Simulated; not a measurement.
# Au2O2Cs6, a composed functional: a self-consistent calculation at fixed positions

Program: an electronic-structure code (development build), plane waves with its own PAW datasets. The cell matches entry 1510109 of the Crystallography Open Database, at 1.048 times its volume per atom.

## Input

Lengths are in Å, energies in eV and positions fractional. Keys for the starting density, mixing and convergence are left out.

```yaml
crystal:
  lattice:
    - [7.954047, 0.0, 0.0]
    - [-3.977023, 6.888408, 0.0]
    - [0.0, 0.0, 7.171848]
  atoms:
    - { symbol: Au, position: [0.6667, 0.3333, 0.25] }
    - { symbol: Au, position: [0.3334, 0.6667, 0.75] }
    - { symbol: O, position: [0.0, 0.0, 0.0] }
    - { symbol: O, position: [0.0, 0.0, 0.5] }
    - { symbol: Cs, position: [0.1598, 0.3196, 0.25] }
    - { symbol: Cs, position: [0.8402, 0.1598, 0.75] }
    - { symbol: Cs, position: [0.6804, 0.8402, 0.25] }
    - { symbol: Cs, position: [0.8402, 0.6804, 0.75] }
    - { symbol: Cs, position: [0.1598, 0.8402, 0.25] }
    - { symbol: Cs, position: [0.3196, 0.1598, 0.75] }
kpoints:
  mp_grid: { grid: [2, 2, 2], shift: [0, 0, 0] }
magnetization:
  spin_polarized: false
scf:
  occupations: { method: fermi_dirac, width: 0.1014 }
hamiltonian:
  pseudopotentials: { kind: paw }
  xc:
    exchange: pbe
    correlation: pbe
    exx: { coeff: 0.461, omega: 0.317 }
total_charge: 1
basis:
  ecutwfc: 420
```

## Result

The hybrid ran on the mesh above. Its free energy and density were then corrected to a 3×3×3 mesh, by adding the change that a PBE run showed between the two meshes.

- Free energy: -61528.0963 eV per cell, -6152.8096 eV per atom (its zero depends on the PAW datasets)
- Valence electrons: 103
- k-points at the start of the run: 6
- Spin: not polarised

Electrons near each atom are the smooth valence density's integral over a sphere (radii in Å: Au 1.40, O 0.95, Cs 1.40). The spheres may overlap, only waves up to 11 Å⁻¹ are summed, and the values aren't ionic charges.

| Atom | Electrons |
|---|---|
| Au 1 | 17.76 |
| Au 2 | 17.76 |
| O 3 | 5.54 |
| O 4 | 5.54 |
| Cs 5 | 6.69 |
| Cs 6 | 6.69 |
| Cs 7 | 6.69 |
| Cs 8 | 6.69 |
| Cs 9 | 6.69 |
| Cs 10 | 6.69 |

Long-wave Fourier components of the smooth valence density, as its integral over the cell times exp(-iG·r), in electrons:

| h k l | d, Å | Re | Im |
|---|---|---|---|
| 0 1 0 | 6.888 | 3.81 | 0.00 |
| 1 -1 0 | 6.888 | 3.80 | 0.01 |
| 1 0 0 | 6.888 | 3.80 | 0.01 |
| 0 1 1 | 4.968 | -18.6 | 0.00 |
| 0 1 -1 | 4.968 | 18.6 | 0.00 |
| 1 0 1 | 4.968 | 18.6 | -0.01 |
| 1 0 -1 | 4.968 | -18.6 | 0.01 |
| 1 -1 1 | 4.968 | -18.6 | 0.01 |
| 1 -1 -1 | 4.968 | 18.6 | -0.01 |
| 1 1 0 | 3.977 | 30.6 | -0.01 |
| 1 -2 0 | 3.977 | 30.6 | -0.01 |
| 2 -1 0 | 3.977 | 30.6 | -0.02 |
| 0 0 2 | 3.586 | -41.2 | 0.00 |
| 0 2 0 | 3.444 | -14.6 | 0.00 |

This state isn't known to be the ground state.
